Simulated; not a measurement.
# Gd2Rh4, HSE06: a self-consistent calculation at fixed positions

Program: an electronic-structure code (development build), plane waves with its own PAW datasets. The cell is a known structure type with other elements put in, at an estimated volume. It was generated, and needn't be a real material.

## Input

Lengths are in Å, energies in eV and positions fractional. Keys for the starting density, mixing and convergence are left out.

```yaml
crystal:
  lattice:
    - [0.0, 3.772028, 3.772028]
    - [3.772028, 0.0, 3.772028]
    - [3.772028, 3.772028, 0.0]
  atoms:
    - { symbol: Gd, position: [0.0, 0.0, 0.0] }
    - { symbol: Gd, position: [0.25, 0.25, 0.25] }
    - { symbol: Rh, position: [0.625, 0.625, 0.625] }
    - { symbol: Rh, position: [0.125, 0.625, 0.625] }
    - { symbol: Rh, position: [0.625, 0.625, 0.125] }
    - { symbol: Rh, position: [0.625, 0.125, 0.625] }
kpoints:
  mp_grid: { grid: [3, 3, 3], shift: [0, 0, 0] }
magnetization:
  spin_polarized: false
scf:
  occupations: { method: fermi_dirac }
hamiltonian:
  pseudopotentials: { kind: paw }
  xc: hse06
basis:
  ecutwfc: 420
```

## Result

The hybrid ran on the mesh above. Its free energy and density were then corrected to a 4×4×4 mesh, by adding the change that a PBE run showed between the two meshes.

- Free energy: -44272.7638 eV per cell, -7378.7940 eV per atom (its zero depends on the PAW datasets)
- Valence electrons: 104
- Spin: not polarised

Electrons near each atom are the smooth valence density's integral over a sphere (radii in Å: Gd 1.40, Rh 1.40). The spheres may overlap, only waves up to 11 Å⁻¹ are summed, and the values aren't ionic charges.

| Atom | Electrons |
|---|---|
| Gd 1 | 15.93 |
| Gd 2 | 15.93 |
| Rh 3 | 16.41 |
| Rh 4 | 16.41 |
| Rh 5 | 16.40 |
| Rh 6 | 16.41 |

Long-wave Fourier components of the smooth valence density, as its integral over the cell times exp(-iG·r), in electrons:

| h k l | d, Å | Re | Im |
|---|---|---|---|
| 0 0 1 | 4.356 | -5.66 | 5.66 |
| 0 1 0 | 4.356 | -5.66 | 5.66 |
| 1 0 0 | 4.356 | -5.66 | 5.66 |
| 1 1 1 | 4.356 | -5.66 | -5.66 |
| 0 1 -1 | 2.667 | 18.8 | 0.00 |
| 1 0 -1 | 2.667 | 18.8 | 0.00 |
| 1 1 2 | 2.667 | 18.8 | 0.00 |
| 1 2 1 | 2.667 | 18.8 | 0.00 |
| 1 -1 0 | 2.667 | 18.8 | 0.00 |
| 2 1 1 | 2.667 | 18.8 | 0.00 |
| 0 1 2 | 2.275 | 19.3 | 19.3 |
| 0 2 1 | 2.275 | 19.3 | 19.3 |
| 1 0 2 | 2.275 | 19.3 | 19.3 |
| 1 1 -1 | 2.275 | 19.3 | -19.3 |

This state isn't known to be the ground state.
